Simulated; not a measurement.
# TbS4BrBi2, r2SCAN: a self-consistent calculation at fixed positions

Program: an electronic-structure code (development build), plane waves with its own PAW datasets. The cell is a known structure type with other elements put in, then strained and with its atoms displaced. It was generated, and needn't be a real material.

## Input

Lengths are in Å, energies in eV and positions fractional. Keys for the starting density, mixing and convergence are left out.

```yaml
crystal:
  lattice:
    - [4.19871, -0.072951, -0.114028]
    - [-0.072951, 4.283028, 0.073704]
    - [-0.269108, 0.173943, 10.313188]
  atoms:
    - { symbol: Tb, position: [0.000573, 0.996496, 0.00235] }
    - { symbol: S, position: [0.508308, 0.998438, 0.84403] }
    - { symbol: S, position: [0.987113, 0.503664, 0.845874] }
    - { symbol: S, position: [0.504994, 0.989491, 0.153778] }
    - { symbol: S, position: [0.995127, 0.499039, 0.157876] }
    - { symbol: Br, position: [0.994112, 0.982501, 0.4978] }
    - { symbol: Bi, position: [0.501906, 0.503868, 0.732857] }
    - { symbol: Bi, position: [0.5068, 0.499336, 0.271508] }
kpoints:
  mp_grid: { grid: [4, 4, 2], shift: [0.0, 0.5, 0.5] }
magnetization:
  spin_polarized: false
scf:
  occupations: { method: fermi_dirac }
  lower_state_search: standard
hamiltonian:
  pseudopotentials: { kind: paw }
  xc: r2scan
basis:
  ecutwfc: 500
```

## Result

- Free energy: -41192.9512 eV per cell, -5149.1189 eV per atom (its zero depends on the PAW datasets)
- Energy extrapolated to zero smearing: -41192.9422 eV per cell
- Valence electrons: 80
- k-points at the start of the run: 16
- Spin: not polarised

Electrons near each atom are the smooth valence density's integral over a sphere (radii in Å: Tb 1.40, S 1.32, Br 1.40, Bi 1.40). The spheres may overlap, only waves up to 11 Å⁻¹ are summed, and the values aren't ionic charges.

| Atom | Electrons |
|---|---|
| Tb 1 | 17.08 |
| S 2 | 5.74 |
| S 3 | 5.78 |
| S 4 | 5.73 |
| S 5 | 5.76 |
| Br 6 | 6.02 |
| Bi 7 | 13.05 |
| Bi 8 | 12.99 |

Long-wave Fourier components of the smooth valence density, as its integral over the cell times exp(-iG·r), in electrons:

| h k l | d, Å | Re | Im |
|---|---|---|---|
| 0 0 1 | 10.298 | 20.5 | -0.34 |
| 0 0 2 | 5.149 | -8.41 | 0.34 |
| 0 1 0 | 4.279 | -1.77 | 1.42 |
| 1 0 0 | 4.193 | -1.73 | 1.46 |
| 0 1 1 | 3.998 | 12.0 | -0.18 |
| 1 0 -1 | 3.956 | 11.9 | 0.56 |
| 0 1 -1 | 3.907 | 12.3 | 0.24 |
| 1 0 1 | 3.814 | 12.0 | -0.23 |
| 0 0 3 | 3.433 | 2.57 | -0.89 |
| 0 1 2 | 3.345 | 33.2 | -0.42 |
| 1 0 -2 | 3.338 | 33.1 | 0.06 |
| 0 1 -2 | 3.239 | 31.9 | 1.17 |
| 1 0 2 | 3.171 | 31.0 | -1.18 |
| 1 -1 0 | 3.046 | 19.5 | -0.70 |

This state isn't known to be the ground state.
